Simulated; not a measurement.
# Nd2Mg4, r2SCAN +U: a self-consistent calculation at fixed positions

Program: an electronic-structure code (development build), plane waves with its own PAW datasets. The cell is strained, with displaced atoms. It was generated, and needn't be a real material.

## Input

Lengths are in Å, energies in eV and positions fractional. Keys for the starting density, mixing and convergence are left out.

```yaml
crystal:
  lattice:
    - [0.054173, 4.394306, 4.456896]
    - [4.485948, -0.001382, 4.512451]
    - [4.488387, 4.4523, -0.003821]
  atoms:
    - { symbol: Nd, position: [0.068957, 0.905339, 0.008929], spin: 3.0 }
    - { symbol: Nd, position: [0.200529, 0.307703, 0.2171], spin: 3.0 }
    - { symbol: Mg, position: [0.648512, 0.662507, 0.597769], spin: 0.0 }
    - { symbol: Mg, position: [0.097433, 0.531818, 0.640059], spin: 0.0 }
    - { symbol: Mg, position: [0.693578, 0.548003, 0.105985], spin: 0.0 }
    - { symbol: Mg, position: [0.573972, 0.10826, 0.696039], spin: 0.0 }
kpoints:
  mp_grid: { grid: [4, 4, 4], shift: [0.5, 0.5, 0.0] }
magnetization:
  spin_polarized: true
scf:
  occupations: { method: methfessel_paxton, width: 0.286 }
hamiltonian:
  pseudopotentials: { kind: paw }
  xc: r2scan
  hubbard:
    projectors: all-electron-ortho-atomic
    sites: [{ species: Nd, l: f, u_eff: 2.24 }]
basis:
  ecutwfc: 500
```

## Result

- Free energy: -22394.7259 eV per cell, -3732.4543 eV per atom (its zero depends on the PAW datasets)
- Energy extrapolated to zero smearing: -22394.7176 eV per cell
- Valence electrons: 68
- k-points at the start of the run: 32
- Spin: collinear
- Total spin moment of the cell: about 8.4 μB

Electrons near each atom are the smooth valence density's integral over a sphere (radii in Å: Nd 1.40, Mg 1.40). The spheres may overlap, only waves up to 11 Å⁻¹ are summed, and the values aren't ionic charges. The spin moments are the program's own, from other spheres that don't overlap.

| Atom | Electrons | Spin moment, μB |
|---|---|---|
| Nd 1 | 11.55 | 3.61 |
| Nd 2 | 11.56 | 3.58 |
| Mg 3 | 8.92 | 0.00 |
| Mg 4 | 8.98 | -0.01 |
| Mg 5 | 8.91 | 0.04 |
| Mg 6 | 8.85 | 0.01 |

Long-wave Fourier components of the smooth valence density, as its integral over the cell times exp(-iG·r), in electrons:

| h k l | d, Å | Re | Im |
|---|---|---|---|
| 0 0 1 | 5.171 | 3.94 | 3.67 |
| 0 1 0 | 5.166 | -9.68 | 2.35 |
| 1 1 1 | 5.165 | 3.82 | -5.57 |
| 1 0 0 | 5.082 | 3.84 | -0.31 |
| 1 1 0 | 4.486 | -12.0 | -0.36 |
| 0 1 1 | 4.460 | 0.24 | 5.44 |
| 1 0 1 | 4.423 | 1.20 | -9.57 |
| 1 2 1 | 3.181 | 6.42 | 16.9 |
| 0 1 -1 | 3.171 | 10.7 | -4.28 |
| 1 1 2 | 3.161 | 11.8 | 1.64 |
| 1 0 -1 | 3.144 | 12.2 | 2.80 |
| 2 1 1 | 3.129 | 14.9 | -1.65 |
| 1 -1 0 | 3.120 | 6.79 | -5.33 |
| 1 2 0 | 2.716 | 20.0 | 17.7 |

This state isn't known to be the ground state. An open f shell has many self-consistent states, and a run often ends in a higher one.
